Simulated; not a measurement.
# ReO6Sr2Zn, r2SCAN: a self-consistent calculation at fixed positions

Program: an electronic-structure code (development build), plane waves with its own PAW datasets. The cell is strained, with displaced atoms. It was generated, and needn't be a real material.

## Input

Lengths are in Å, energies in eV and positions fractional. Keys for the starting density, mixing and convergence are left out.

```yaml
crystal:
  lattice:
    - [-0.009667, 5.581749, 0.012314]
    - [5.599919, -0.009667, 0.007396]
    - [2.789819, 2.777206, -4.012021]
  atoms:
    - { symbol: Re, position: [0.487678, 0.504431, 0.989982] }
    - { symbol: O, position: [0.263711, 0.270274, 0.485805] }
    - { symbol: O, position: [0.738361, 0.747187, 0.509406] }
    - { symbol: O, position: [0.224682, 0.29697, 0.992414] }
    - { symbol: O, position: [0.301157, 0.79217, 0.001369] }
    - { symbol: O, position: [0.812355, 0.705574, 0.005975] }
    - { symbol: O, position: [0.714389, 0.224992, 0.00213] }
    - { symbol: Sr, position: [0.732471, 0.251325, 0.517899] }
    - { symbol: Sr, position: [0.240308, 0.756854, 0.512891] }
    - { symbol: Zn, position: [0.997431, 0.001484, 0.990994] }
kpoints:
  mp_grid: { grid: [4, 4, 5], shift: [0.0, 0.5, 0.5] }
magnetization:
  spin_polarized: false
scf:
  occupations: { method: fermi_dirac }
  lower_state_search: "off"
hamiltonian:
  pseudopotentials: { kind: paw }
  xc: r2scan
basis:
  ecutwfc: 500
```

## Result

- Free energy: -24735.7744 eV per cell, -2473.5774 eV per atom (its zero depends on the PAW datasets)
- Energy extrapolated to zero smearing: -24735.6757 eV per cell
- Valence electrons: 83
- k-points at the start of the run: 40
- Spin: not polarised

Electrons near each atom are the smooth valence density's integral over a sphere (radii in Å: Re 1.40, O 0.95, Sr 1.40, Zn 1.40). The spheres may overlap, only waves up to 11 Å⁻¹ are summed, and the values aren't ionic charges.

| Atom | Electrons |
|---|---|
| Re 1 | 14.25 |
| O 2 | 5.73 |
| O 3 | 5.74 |
| O 4 | 5.77 |
| O 5 | 5.75 |
| O 6 | 5.72 |
| O 7 | 5.72 |
| Sr 8 | 8.04 |
| Sr 9 | 8.04 |
| Zn 10 | 11.92 |

Long-wave Fourier components of the smooth valence density, as its integral over the cell times exp(-iG·r), in electrons:

| h k l | d, Å | Re | Im |
|---|---|---|---|
| 0 1 0 | 4.601 | -2.40 | 0.20 |
| 1 0 0 | 4.595 | -2.17 | -0.80 |
| 0 1 1 | 4.590 | -1.45 | 0.05 |
| 1 0 1 | 4.576 | -0.25 | -0.85 |
| 0 0 1 | 4.022 | 17.9 | 2.16 |
| 1 -1 0 | 3.960 | 16.1 | -0.61 |
| 1 1 1 | 3.946 | 16.4 | 1.92 |
| 1 1 0 | 2.824 | 14.6 | 1.79 |
| 1 -1 -1 | 2.824 | 14.2 | 0.53 |
| 1 -1 1 | 2.820 | 13.8 | 0.79 |
| 1 1 2 | 2.810 | 14.2 | 1.49 |
| 0 2 1 | 2.800 | 17.3 | -0.71 |
| 2 0 1 | 2.791 | 18.0 | 5.45 |
| 1 0 -1 | 2.421 | 2.41 | -0.48 |

This state isn't known to be the ground state.
